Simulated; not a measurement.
# Fe2O6Bi2, PBE +U: a self-consistent calculation at fixed positions

Program: an electronic-structure code (development build), plane waves with its own PAW datasets. The cell matches entry 1531017 of the Crystallography Open Database, at 0.965 times its volume per atom.

## Input

Lengths are in Å, energies in eV and positions fractional. Keys for the starting density, mixing and convergence are left out.

```yaml
crystal:
  lattice:
    - [7.81057566, 0.0, 0.0]
    - [0.02726389, 3.90518901, 0.0]
    - [0.02726389, 0.02707614, 3.90510008]
  atoms:
    - { symbol: Fe, position: [0.25, 0.5, 0.5], spin: 4.0 }
    - { symbol: Fe, position: [0.75, 0.5, 0.5], spin: -4.0 }
    - { symbol: O, position: [0.0, 0.5, 0.5] }
    - { symbol: O, position: [0.5, 0.5, 0.5] }
    - { symbol: O, position: [0.25, 0.0, 0.5] }
    - { symbol: O, position: [0.75, 0.0, 0.5] }
    - { symbol: O, position: [0.25, 0.5, 0.0] }
    - { symbol: O, position: [0.75, 0.5, 0.0] }
    - { symbol: Bi, position: [0.0, 0.0, 0.0] }
    - { symbol: Bi, position: [0.5, 0.0, 0.0] }
kpoints:
  mp_grid: { grid: [3, 5, 5], shift: [0.0, 0.0, 0.0] }
magnetization:
  spin_polarized: true
scf:
  occupations: { method: fermi_dirac }
hamiltonian:
  pseudopotentials: { kind: paw }
  xc: pbe
  hubbard:
    projectors: all-electron-ortho-atomic
    sites: [{ species: Fe, l: d, u_eff: 5.54 }]
basis:
  ecutwfc: 420
```

## Result

- Free energy: -37149.0637 eV per cell, -3714.9064 eV per atom (its zero depends on the PAW datasets)
- Energy extrapolated to zero smearing: -37149.0526 eV per cell
- Valence electrons: 98
- k-points at the start of the run: 24
- Spin: collinear
- Total spin moment of the cell: about 0.0 μB

Electrons near each atom are the smooth valence density's integral over a sphere (radii in Å: Fe 1.40, O 0.95, Bi 1.40). The spheres may overlap, only waves up to 11 Å⁻¹ are summed, and the values aren't ionic charges. The spin moments are the program's own, from other spheres that don't overlap.

| Atom | Electrons | Spin moment, μB |
|---|---|---|
| Fe 1 | 16.31 | 3.92 |
| Fe 2 | 16.31 | -3.92 |
| O 3 | 5.68 | 0.00 |
| O 4 | 5.68 | 0.00 |
| O 5 | 5.69 | 0.15 |
| O 6 | 5.69 | -0.15 |
| O 7 | 5.69 | 0.15 |
| O 8 | 5.69 | -0.15 |
| Bi 9 | 12.37 | 0.00 |
| Bi 10 | 12.37 | 0.00 |

Long-wave Fourier components of the smooth valence density, as its integral over the cell times exp(-iG·r), in electrons:

| h k l | d, Å | Re | Im |
|---|---|---|---|
| 2 0 0 | 3.905 | -16.0 | 0.00 |
| 0 0 1 | 3.905 | -15.9 | 0.00 |
| 0 1 0 | 3.905 | -15.9 | 0.00 |
| 0 1 1 | 2.771 | 27.0 | 0.00 |
| 2 0 1 | 2.771 | 27.0 | 0.00 |
| 2 1 0 | 2.771 | 27.0 | 0.00 |
| 2 0 -1 | 2.752 | 26.9 | 0.00 |
| 2 -1 0 | 2.752 | 26.9 | 0.00 |
| 0 1 -1 | 2.752 | 26.9 | 0.00 |
| 2 1 1 | 2.270 | 13.8 | 0.00 |
| 2 -1 -1 | 2.249 | 13.5 | 0.00 |
| 2 1 -1 | 2.249 | 13.5 | 0.00 |
| 2 -1 1 | 2.249 | 13.5 | 0.00 |
| 4 0 0 | 1.952 | 42.2 | 0.00 |

This state isn't known to be the ground state.
